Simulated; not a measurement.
# YbS2Rb, PBE: a self-consistent calculation at fixed positions

Program: an electronic-structure code (development build), plane waves with its own PAW datasets. The cell is strained, with displaced atoms. It was generated, and needn't be a real material.

## Input

Lengths are in Å, energies in eV and positions fractional. Keys for the starting density, mixing and convergence are left out.

```yaml
crystal:
  lattice:
    - [2.033899, 3.622812, -0.059918]
    - [-1.987657, 3.596115, 0.008053]
    - [-0.14438, -2.463124, 7.449338]
  atoms:
    - { symbol: Yb, position: [0.480902, 0.561209, 0.52316] }
    - { symbol: S, position: [0.259147, 0.248177, 0.714926] }
    - { symbol: S, position: [0.843595, 0.710556, 0.299491] }
    - { symbol: Rb, position: [0.959963, 0.959276, 0.009331] }
kpoints:
  mp_grid: { grid: [5, 5, 3], shift: [0.5, 0.0, 0.5] }
magnetization:
  spin_polarized: false
scf:
  occupations: { method: fermi_dirac }
  lower_state_search: "off"
hamiltonian:
  pseudopotentials: { kind: paw }
  xc: pbe
basis:
  ecutwfc: 420
```

## Result

- Free energy: -18872.2864 eV per cell, -4718.0716 eV per atom (its zero depends on the PAW datasets)
- Energy extrapolated to zero smearing: -18872.1693 eV per cell
- Valence electrons: 45
- k-points at the start of the run: 38
- Spin: not polarised

Electrons near each atom are the smooth valence density's integral over a sphere (radii in Å: Yb 1.40, S 1.32, Rb 1.40). The spheres may overlap, only waves up to 11 Å⁻¹ are summed, and the values aren't ionic charges.

| Atom | Electrons |
|---|---|
| Yb 1 | 21.96 |
| S 2 | 5.37 |
| S 3 | 5.31 |
| Rb 4 | 7.52 |

Long-wave Fourier components of the smooth valence density, as the integral over the cell of the density times exp(-iG·r), in electrons:

| h k l | d, Å | Re | Im |
|---|---|---|---|
| 0 0 1 | 7.428 | -17.0 | 2.87 |
| 0 0 2 | 3.714 | 16.4 | -5.29 |
| 1 1 -1 | 3.571 | -12.7 | 4.75 |
| 1 0 0 | 3.467 | -11.0 | -1.49 |
| 0 1 0 | 3.463 | -12.3 | 7.77 |
| 1 1 0 | 3.419 | 14.8 | -0.96 |
| 1 0 -1 | 3.402 | 15.2 | 7.90 |
| 0 1 -1 | 3.312 | 15.5 | -3.68 |
| 1 1 -2 | 3.049 | 25.1 | 2.39 |
| 0 1 1 | 2.990 | 23.5 | -6.98 |
| 1 0 1 | 2.934 | 24.2 | -1.23 |
| 1 0 -2 | 2.819 | -9.65 | -5.24 |
| 1 1 1 | 2.785 | -9.10 | 7.41 |
| 0 1 -2 | 2.720 | -9.36 | 3.39 |

This state isn't known to be the ground state.
